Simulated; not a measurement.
# SbBa2O6Nd, a composed functional: a self-consistent calculation at fixed positions

Program: an electronic-structure code (development build), plane waves with its own PAW datasets. The cell is strained, with displaced atoms. It was generated, and needn't be a real material.

## Input

Lengths are in Å, energies in eV and positions fractional. Keys for the starting density, mixing and convergence are left out.

```yaml
crystal:
  lattice:
    - [-0.028068, 4.376475, 4.315357]
    - [4.33532, -0.003589, 4.290878]
    - [4.352842, 4.369518, -0.021112]
  atoms:
    - { symbol: Sb, position: [0.987348, 0.99119, 0.017333] }
    - { symbol: Ba, position: [0.199038, 0.273398, 0.241865] }
    - { symbol: Ba, position: [0.746754, 0.720481, 0.754569] }
    - { symbol: O, position: [0.747844, 0.246257, 0.232065] }
    - { symbol: O, position: [0.251091, 0.779161, 0.217535] }
    - { symbol: O, position: [0.218845, 0.783612, 0.763625] }
    - { symbol: O, position: [0.763017, 0.255318, 0.755656] }
    - { symbol: O, position: [0.226061, 0.253767, 0.776438] }
    - { symbol: O, position: [0.760864, 0.77672, 0.246766] }
    - { symbol: Nd, position: [0.507407, 0.483647, 0.494222] }
kpoints:
  mp_grid: { grid: [4, 4, 4], shift: [0.5, 0.5, 0.0] }
magnetization:
  spin_polarized: false
scf:
  occupations: { method: fermi_dirac }
  lower_state_search: standard
hamiltonian:
  pseudopotentials: { kind: paw }
  xc: { exchange: r2scan, correlation: pbe }
basis:
  ecutwfc: 500
```

## Result

- Free energy: -29192.2793 eV per cell, -2919.2279 eV per atom (its zero depends on the PAW datasets)
- Energy extrapolated to zero smearing: -29192.1682 eV per cell
- Valence electrons: 85
- k-points at the start of the run: 32
- Spin: not polarised

Electrons near each atom are the smooth valence density's integral over a sphere (radii in Å: Sb 1.40, Ba 1.40, O 0.95, Nd 1.40). The spheres may overlap, only waves up to 11 Å⁻¹ are summed, and the values aren't ionic charges.

| Atom | Electrons |
|---|---|
| Sb 1 | 13.60 |
| Ba 2 | 7.33 |
| Ba 3 | 7.32 |
| O 4 | 5.76 |
| O 5 | 5.72 |
| O 6 | 5.70 |
| O 7 | 5.70 |
| O 8 | 5.70 |
| O 9 | 5.79 |
| Nd 10 | 11.70 |

Long-wave Fourier components of the smooth valence density, as its integral over the cell times exp(-iG·r), in electrons:

| h k l | d, Å | Re | Im |
|---|---|---|---|
| 1 0 0 | 5.044 | 6.06 | 1.81 |
| 0 0 1 | 5.034 | 5.46 | -1.50 |
| 0 1 0 | 5.006 | 2.38 | -0.74 |
| 1 1 1 | 5.001 | 4.56 | -0.84 |
| 1 0 1 | 4.375 | 20.2 | -1.95 |
| 0 1 1 | 4.358 | 19.9 | -0.85 |
| 1 1 0 | 4.314 | 19.9 | -1.09 |
| 1 -1 0 | 3.091 | 13.3 | -0.93 |
| 1 1 2 | 3.084 | 13.4 | -0.70 |
| 1 0 -1 | 3.082 | 13.5 | -0.86 |
| 2 1 1 | 3.073 | 13.0 | 6.83 |
| 0 1 -1 | 3.070 | 13.5 | 2.93 |
| 1 2 1 | 3.050 | 13.3 | 4.60 |
| 2 0 1 | 2.639 | 0.81 | 0.32 |

This state isn't known to be the ground state.
